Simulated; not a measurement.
# O6V4, PBE +U: a self-consistent calculation at fixed positions

Program: an electronic-structure code (development build), plane waves with its own PAW datasets. The cell is strained, with displaced atoms. It was generated, and needn't be a real material.

## Input

Lengths are in Å, energies in eV and positions fractional. Keys for the starting density, mixing and convergence are left out.

```yaml
crystal:
  lattice:
    - [4.22646365, 2.47661346, -0.12858788]
    - [4.20669057, -2.44261736, -0.11726058]
    - [5.59621129, 0.03254736, -4.87100967]
  atoms:
    - { symbol: O, position: [0.19943167, 0.50032977, 0.23953122], spin: 0.0 }
    - { symbol: O, position: [0.49296372, 0.80848269, 0.25397367], spin: 0.0 }
    - { symbol: O, position: [0.80961295, 0.49810077, 0.75503595], spin: 0.0 }
    - { symbol: O, position: [0.49993223, 0.19641813, 0.74258308], spin: 0.0 }
    - { symbol: O, position: [0.18781406, 0.81124865, 0.75135459], spin: 0.0 }
    - { symbol: O, position: [0.80593097, 0.1889887, 0.25175508], spin: 0.0 }
    - { symbol: V, position: [0.77408329, 0.7627669, 0.95741037], spin: 2.0 }
    - { symbol: V, position: [0.22693087, 0.22758254, 0.54608304], spin: -2.0 }
    - { symbol: V, position: [0.23342356, 0.23145469, 0.04005967], spin: 2.0 }
    - { symbol: V, position: [0.76832722, 0.77233639, 0.45665251], spin: -2.0 }
kpoints:
  mp_grid: { grid: [5, 5, 4], shift: [0.5, 0.5, 0.5] }
magnetization:
  spin_polarized: true
  magnetic_field: 33.44
scf:
  occupations: { method: fermi_dirac, width: 0.0712 }
hamiltonian:
  pseudopotentials: { kind: paw }
  xc: pbe
  hubbard:
    projectors: all-electron-ortho-atomic
    sites: [{ species: V, l: d, u_eff: 3.15 }]
basis:
  ecutwfc: 420
```

## Result

- Free energy: -15038.4016 eV per cell, -1503.8402 eV per atom (its zero depends on the PAW datasets)
- Energy extrapolated to zero smearing: -15038.4014 eV per cell
- Valence electrons: 88
- k-points at the start of the run: 50
- Spin: collinear
- Total spin moment of the cell: about 0.0 μB

Electrons near each atom are the smooth valence density's integral over a sphere (radii in Å: O 0.95, V 1.40). The spheres may overlap, only waves up to 11 Å⁻¹ are summed, and the values aren't ionic charges. The spin moments are the program's own, from other spheres that don't overlap.

| Atom | Electrons | Spin moment, μB |
|---|---|---|
| O 1 | 5.74 | 0.01 |
| O 2 | 5.76 | 0.00 |
| O 3 | 5.76 | 0.00 |
| O 4 | 5.76 | 0.01 |
| O 5 | 6.43 | 0.00 |
| O 6 | 6.36 | 0.00 |
| V 7 | 14.48 | -0.86 |
| V 8 | 14.44 | 0.86 |
| V 9 | 14.33 | 0.90 |
| V 10 | 14.42 | -0.88 |

Long-wave Fourier components of the smooth valence density, as its integral over the cell times exp(-iG·r), in electrons:

| h k l | d, Å | Re | Im |
|---|---|---|---|
| 0 0 1 | 4.706 | 0.25 | 0.33 |
| 1 0 1 | 4.100 | 0.37 | 0.27 |
| 0 1 1 | 4.065 | -0.63 | -0.05 |
| 1 1 1 | 4.015 | 0.05 | -0.16 |
| 1 1 2 | 3.659 | -37.7 | 0.01 |
| 1 0 0 | 3.625 | 1.82 | -0.26 |
| 0 1 0 | 3.618 | 1.63 | -0.07 |
| 1 0 2 | 2.740 | -10.7 | 0.41 |
| 0 1 2 | 2.722 | -10.9 | 0.26 |
| 1 1 0 | 2.676 | -26.8 | 0.06 |
| 1 -1 0 | 2.459 | 17.1 | -0.51 |
| 2 1 2 | 2.449 | -6.59 | -0.11 |
| 1 2 2 | 2.433 | -7.02 | -0.06 |
| 1 1 3 | 2.372 | -0.05 | -0.27 |

This state isn't known to be the ground state.
